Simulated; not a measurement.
# Ga2F6, PBE: a self-consistent calculation at fixed positions

Program: an electronic-structure code (development build), plane waves with its own PAW datasets. The cell matches entry 8100893 of the Crystallography Open Database, at 0.996 times its volume per atom.

## Input

Lengths are in Å, energies in eV and positions fractional. Keys for the starting density, mixing and convergence are left out.

```yaml
crystal:
  lattice:
    - [5.004831, 0.0, 0.0]
    - [-2.502416, 4.334312, 0.0]
    - [-2.502416, 1.444771, 4.323807]
  atoms:
    - { symbol: Ga, position: [0.0, 0.0, 0.0] }
    - { symbol: Ga, position: [0.5, 0.5, 0.5] }
    - { symbol: F, position: [0.1424, 0.6425, 0.2499] }
    - { symbol: F, position: [0.3575, 0.25, 0.2499] }
    - { symbol: F, position: [0.75, 0.8576, 0.2499] }
    - { symbol: F, position: [0.8576, 0.3575, 0.7501] }
    - { symbol: F, position: [0.6425, 0.75, 0.7501] }
    - { symbol: F, position: [0.25, 0.1424, 0.7501] }
kpoints:
  mp_grid: { grid: [5, 5, 4], shift: [0.0, 0.0, 0.0] }
magnetization:
  spin_polarized: false
scf:
  occupations: { method: tetrahedron }
  lower_state_search: "off"
hamiltonian:
  pseudopotentials: { kind: paw }
  xc: pbe
basis:
  ecutwfc: 420
```

## Result

- Free energy: -12420.1598 eV per cell, -1552.5200 eV per atom (its zero depends on the PAW datasets)
- Valence electrons: 68
- k-points at the start of the run: 51
- Spin: not polarised

Electrons near each atom are the smooth valence density's integral over a sphere (radii in Å: Ga 1.40, F 0.96). The spheres may overlap, only waves up to 11 Å⁻¹ are summed, and the values aren't ionic charges.

| Atom | Electrons |
|---|---|
| Ga 1 | 13.35 |
| Ga 2 | 13.34 |
| F 3 | 6.78 |
| F 4 | 6.78 |
| F 5 | 6.78 |
| F 6 | 6.78 |
| F 7 | 6.78 |
| F 8 | 6.78 |

Long-wave Fourier components of the smooth valence density, as its integral over the cell times exp(-iG·r), in electrons:

| h k l | d, Å | Re | Im |
|---|---|---|---|
| 0 0 1 | 4.324 | 0.02 | 0.00 |
| 0 1 1 | 3.604 | 25.9 | 0.00 |
| 1 0 -1 | 3.604 | 25.9 | 0.00 |
| 1 -1 0 | 3.604 | 25.9 | 0.00 |
| 0 1 -1 | 2.596 | 10.9 | 0.00 |
| 1 0 1 | 2.596 | 10.9 | 0.00 |
| 1 -1 -2 | 2.596 | 10.9 | 0.00 |
| 1 1 0 | 2.502 | 3.09 | 0.00 |
| 1 -2 -1 | 2.502 | 3.09 | 0.00 |
| 2 -1 -1 | 2.502 | 3.09 | 0.00 |
| 1 1 1 | 2.166 | 19.3 | 0.00 |
| 1 1 -1 | 2.166 | -19.3 | 0.00 |
| 1 -2 0 | 2.166 | 19.3 | 0.00 |
| 1 -2 -2 | 2.166 | -19.3 | 0.00 |

This state isn't known to be the ground state.
